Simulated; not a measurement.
# Cu2SN2, HSE06: a self-consistent calculation at fixed positions

Program: an electronic-structure code (development build), plane waves with its own PAW datasets. The cell is a known structure type with other elements put in, at an estimated volume. It was generated, and needn't be a real material.

## Input

Lengths are in Å, energies in eV and positions fractional. Keys for the starting density, mixing and convergence are left out.

```yaml
crystal:
  lattice:
    - [1.736908, 3.008411, 0.0]
    - [-1.736908, 3.008411, 0.0]
    - [0.0, 0.0, 6.178671]
  atoms:
    - { symbol: Cu, position: [0.6667, 0.6666, 0.2793], spin: 1.0 }
    - { symbol: Cu, position: [0.3333, 0.3334, 0.7207], spin: -1.0 }
    - { symbol: S, position: [0.0, 0.0, 0.0] }
    - { symbol: "N", position: [0.6667, 0.6666, 0.6287] }
    - { symbol: "N", position: [0.3333, 0.3334, 0.3713] }
kpoints:
  mp_grid: { grid: [6, 6, 3], shift: [0, 0, 0] }
magnetization:
  spin_polarized: true
scf:
  occupations: { method: gaussian, width: 0.0151 }
hamiltonian:
  pseudopotentials: { kind: paw }
  xc: hse06
basis:
  ecutwfc: 420
```

## Result

- Free energy: -14910.7168 eV per cell, -2982.1434 eV per atom (its zero depends on the PAW datasets)
- Energy extrapolated to zero smearing: -14910.7168 eV per cell
- Valence electrons: 54
- k-points at the start of the run: 34
- Spin: collinear
- Total spin moment of the cell: about 0.0 μB

Electrons near each atom are the smooth valence density's integral over a sphere (radii in Å: Cu 1.40, S 1.32, N 1.02). The spheres may overlap, only waves up to 11 Å⁻¹ are summed, and the values aren't ionic charges. The spin moments are the program's own, from other spheres that don't overlap.

| Atom | Electrons | Spin moment, μB |
|---|---|---|
| Cu 1 | 18.62 | 0.35 |
| Cu 2 | 18.62 | -0.35 |
| S 3 | 5.14 | 0.00 |
| N 4 | 4.46 | -1.09 |
| N 5 | 4.46 | 1.09 |

Long-wave Fourier components of the smooth valence density, as its integral over the cell times exp(-iG·r), in electrons:

| h k l | d, Å | Re | Im |
|---|---|---|---|
| 0 0 1 | 6.179 | -7.73 | 0.00 |
| 0 0 2 | 3.089 | -25.0 | 0.00 |
| 0 1 0 | 3.008 | -15.3 | 0.00 |
| 1 1 0 | 3.008 | -15.2 | 0.00 |
| 1 0 0 | 3.008 | -15.2 | 0.00 |
| 0 1 1 | 2.705 | 26.5 | 0.00 |
| 0 1 -1 | 2.705 | -13.1 | 0.00 |
| 1 0 1 | 2.705 | 26.5 | 0.00 |
| 1 0 -1 | 2.705 | -13.1 | 0.00 |
| 1 1 1 | 2.705 | -13.1 | 0.00 |
| 1 1 -1 | 2.705 | 26.5 | 0.00 |
| 0 1 2 | 2.155 | 8.71 | 0.00 |
| 0 1 -2 | 2.155 | 16.2 | 0.00 |
| 1 0 2 | 2.155 | 8.70 | 0.00 |

This state isn't known to be the ground state.
